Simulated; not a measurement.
# Se2Y2Cu2, HSE06: a self-consistent calculation at fixed positions

Program: an electronic-structure code (development build), plane waves with its own PAW datasets. The cell is a known structure type with other elements put in, at an estimated volume. It was generated, and needn't be a real material.

## Input

Lengths are in Å, energies in eV and positions fractional. Keys for the starting density, mixing and convergence are left out.

```yaml
crystal:
  lattice:
    - [4.280359, 0.0, 0.0]
    - [0.0, 4.280359, 0.0]
    - [0.0, 0.0, 7.120012]
  atoms:
    - { symbol: Se, position: [0.25, 0.25, 0.723] }
    - { symbol: Se, position: [0.75, 0.75, 0.277] }
    - { symbol: "Y", position: [0.25, 0.25, 0.151] }
    - { symbol: "Y", position: [0.75, 0.75, 0.849] }
    - { symbol: Cu, position: [0.75, 0.25, 0.5], spin: 1.0 }
    - { symbol: Cu, position: [0.25, 0.75, 0.5], spin: 1.0 }
kpoints:
  mp_grid: { grid: [3, 3, 2], shift: [0, 0, 0] }
magnetization:
  spin_polarized: true
scf:
  occupations: { method: gaussian, width: 0.1487 }
hamiltonian:
  pseudopotentials: { kind: paw }
  xc: hse06
basis:
  ecutwfc: 420
```

## Result

The hybrid ran on the mesh above. Its free energy and density were then corrected to a 4×4×3 mesh, by adding the change that a PBE run showed between the two meshes.

- Free energy: -31895.5550 eV per cell, -5315.9258 eV per atom (its zero depends on the PAW datasets)
- Valence electrons: 92
- k-points at the start of the run: 6
- Spin: collinear, with every site's spin moment under 0.01 μB

Electrons near each atom are the smooth valence density's integral over a sphere (radii in Å: Se 1.40, Y 1.40, Cu 1.40). The spheres may overlap, only waves up to 11 Å⁻¹ are summed, and the values aren't ionic charges.

| Atom | Electrons |
|---|---|
| Se 1 | 15.06 |
| Se 2 | 15.06 |
| Y 3 | 8.76 |
| Y 4 | 8.76 |
| Cu 5 | 18.45 |
| Cu 6 | 18.45 |

Long-wave Fourier components of the smooth valence density, as its integral over the cell times exp(-iG·r), in electrons:

| h k l | d, Å | Re | Im |
|---|---|---|---|
| 0 0 1 | 7.120 | -30.0 | 0.00 |
| 0 1 1 | 3.668 | 13.7 | 0.00 |
| 0 1 -1 | 3.668 | -13.7 | 0.00 |
| 1 0 1 | 3.668 | 13.7 | 0.00 |
| 1 0 -1 | 3.668 | -13.7 | 0.00 |
| 0 0 2 | 3.560 | 4.99 | 0.00 |
| 1 1 0 | 3.027 | -2.86 | 0.00 |
| 1 -1 0 | 3.027 | 2.86 | 0.00 |
| 1 1 1 | 2.785 | -30.2 | 0.00 |
| 1 1 -1 | 2.785 | -30.2 | 0.00 |
| 1 -1 1 | 2.785 | 30.2 | 0.00 |
| 1 -1 -1 | 2.785 | 30.2 | 0.00 |
| 0 1 2 | 2.737 | -15.6 | 0.00 |
| 0 1 -2 | 2.737 | 15.6 | 0.00 |

This state isn't known to be the ground state.
